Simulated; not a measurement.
# Rb2InCl4, revPBE: a self-consistent calculation at fixed positions

Program: an electronic-structure code (development build), plane waves with its own PAW datasets. The cell is disordered. It was generated, and needn't be a real material.

## Input

Lengths are in Å, energies in eV and positions fractional. Keys for the starting density, mixing and convergence are left out.

```yaml
crystal:
  lattice:
    - [6.94823, 0.789122, 0.430218]
    - [0.38765, 5.843591, -0.103922]
    - [-0.478023, -0.001753, 5.506531]
  atoms:
    - { symbol: Rb, position: [0.958639, 0.19386, 0.265827] }
    - { symbol: Rb, position: [0.198153, 0.575484, 0.781809] }
    - { symbol: In, position: [0.720737, 0.895631, 0.694507] }
    - { symbol: Cl, position: [0.392901, 0.891122, 0.39448] }
    - { symbol: Cl, position: [0.379546, 0.0413, 0.95484] }
    - { symbol: Cl, position: [0.671597, 0.37555, 0.797078] }
    - { symbol: Cl, position: [0.502382, 0.471143, 0.253455] }
kpoints:
  mp_grid: { grid: [3, 3, 3], shift: [0.5, 0.5, 0.5] }
magnetization:
  spin_polarized: false
scf:
  occupations: { method: methfessel_paxton, width: 0.0261 }
  lower_state_search: "off"
hamiltonian:
  pseudopotentials: { kind: paw }
  xc: revpbe
basis:
  ecutwfc: 420
```

## Result

- Free energy: -16482.5443 eV per cell, -2354.6492 eV per atom (its zero depends on the PAW datasets)
- Energy extrapolated to zero smearing: -16482.5442 eV per cell
- Valence electrons: 59
- k-points at the start of the run: 14
- Spin: not polarised

Electrons near each atom are the smooth valence density's integral over a sphere (radii in Å: Rb 1.40, In 1.40, Cl 1.28). The spheres may overlap, only waves up to 11 Å⁻¹ are summed, and the values aren't ionic charges.

| Atom | Electrons |
|---|---|
| Rb 1 | 7.46 |
| Rb 2 | 7.47 |
| In 3 | 11.27 |
| Cl 4 | 6.17 |
| Cl 5 | 6.20 |
| Cl 6 | 6.21 |
| Cl 7 | 6.15 |

Long-wave Fourier components of the smooth valence density, as its integral over the cell times exp(-iG·r), in electrons:

| h k l | d, Å | Re | Im |
|---|---|---|---|
| 1 0 0 | 6.894 | -11.3 | 3.49 |
| 0 1 0 | 5.764 | 5.03 | 0.15 |
| 0 0 1 | 5.524 | -0.43 | 7.94 |
| 1 1 0 | 4.864 | 1.87 | -0.82 |
| 1 0 -1 | 4.356 | 6.52 | -3.01 |
| 1 0 1 | 4.268 | -7.74 | -5.13 |
| 1 -1 0 | 4.082 | -3.24 | 7.87 |
| 0 1 -1 | 4.028 | 5.44 | -6.14 |
| 0 1 1 | 3.950 | -11.5 | -4.82 |
| 1 1 -1 | 3.709 | 15.2 | 9.61 |
| 1 1 1 | 3.595 | -14.4 | -8.74 |
| 2 0 0 | 3.447 | -4.71 | 1.36 |
| 1 -1 1 | 3.285 | -2.73 | -9.97 |
| 1 -1 -1 | 3.280 | 0.07 | -3.12 |

This state isn't known to be the ground state.
